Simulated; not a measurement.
# WMo, LDA with spin-orbit coupling: a self-consistent calculation at fixed positions

Program: an electronic-structure code (development build), plane waves with its own PAW datasets. The cell is a known structure type with other elements put in, at an estimated volume. It was generated, and needn't be a real material.

## Input

Lengths are in Å, energies in eV and positions fractional. Keys for the starting density, mixing and convergence are left out.

```yaml
crystal:
  lattice:
    - [3.24041, 0.0, 0.0]
    - [-1.620205, 2.80628, 0.0]
    - [0.0, 0.0, 3.169316]
  atoms:
    - { symbol: W, position: [0.0, 0.0, 0.0], spin: 1, spin_axis: [0.0, 0.0, 1.0] }
    - { symbol: Mo, position: [0.6667, 0.3333, 0.5], spin: 2, spin_axis: [0.0, 0.0, 1.0] }
kpoints:
  mp_grid: { grid: [6, 6, 6], shift: [0.0, 0.0, 0.5] }
magnetization:
  noncollinear: true
  spin_orbit: true
scf:
  occupations: { method: fermi_dirac, width: 0.0479 }
hamiltonian:
  pseudopotentials: { kind: paw_fr }
  xc: lda
basis:
  ecutwfc: 420
```

## Result

- Free energy: -14994.7937 eV per cell, -7497.3968 eV per atom (its zero depends on the PAW datasets)
- Energy extrapolated to zero smearing: -14994.7881 eV per cell
- Valence electrons: 28
- k-points at the start of the run: 63
- Spin: spinor wavefunctions, with every site's spin moment under 0.01 μB

Electrons near each atom are the smooth valence density's integral over a sphere (radii in Å: W 1.40, Mo 1.40). The spheres may overlap, only waves up to 11 Å⁻¹ are summed, and the values aren't ionic charges.

| Atom | Electrons |
|---|---|
| W 1 | 13.30 |
| Mo 2 | 13.66 |

Long-wave Fourier components of the smooth valence density, as its integral over the cell times exp(-iG·r), in electrons:

| h k l | d, Å | Re | Im |
|---|---|---|---|
| 0 0 1 | 3.169 | -0.39 | 0.00 |
| 0 1 0 | 2.806 | 3.24 | -6.31 |
| 1 0 0 | 2.806 | 3.24 | 6.31 |
| 1 -1 0 | 2.806 | 3.23 | -6.30 |
| 0 1 1 | 2.101 | 6.66 | 4.11 |
| 0 1 -1 | 2.101 | 6.66 | 4.11 |
| 1 0 1 | 2.101 | 6.66 | -4.11 |
| 1 0 -1 | 2.101 | 6.66 | -4.11 |
| 1 -1 1 | 2.101 | 6.67 | 4.11 |
| 1 -1 -1 | 2.101 | 6.67 | 4.11 |
| 1 1 0 | 1.620 | 5.06 | 0.00 |
| 1 -2 0 | 1.620 | 5.06 | 0.00 |
| 2 -1 0 | 1.620 | 5.06 | 0.00 |
| 0 0 2 | 1.585 | 4.55 | 0.00 |

This state isn't known to be the ground state.
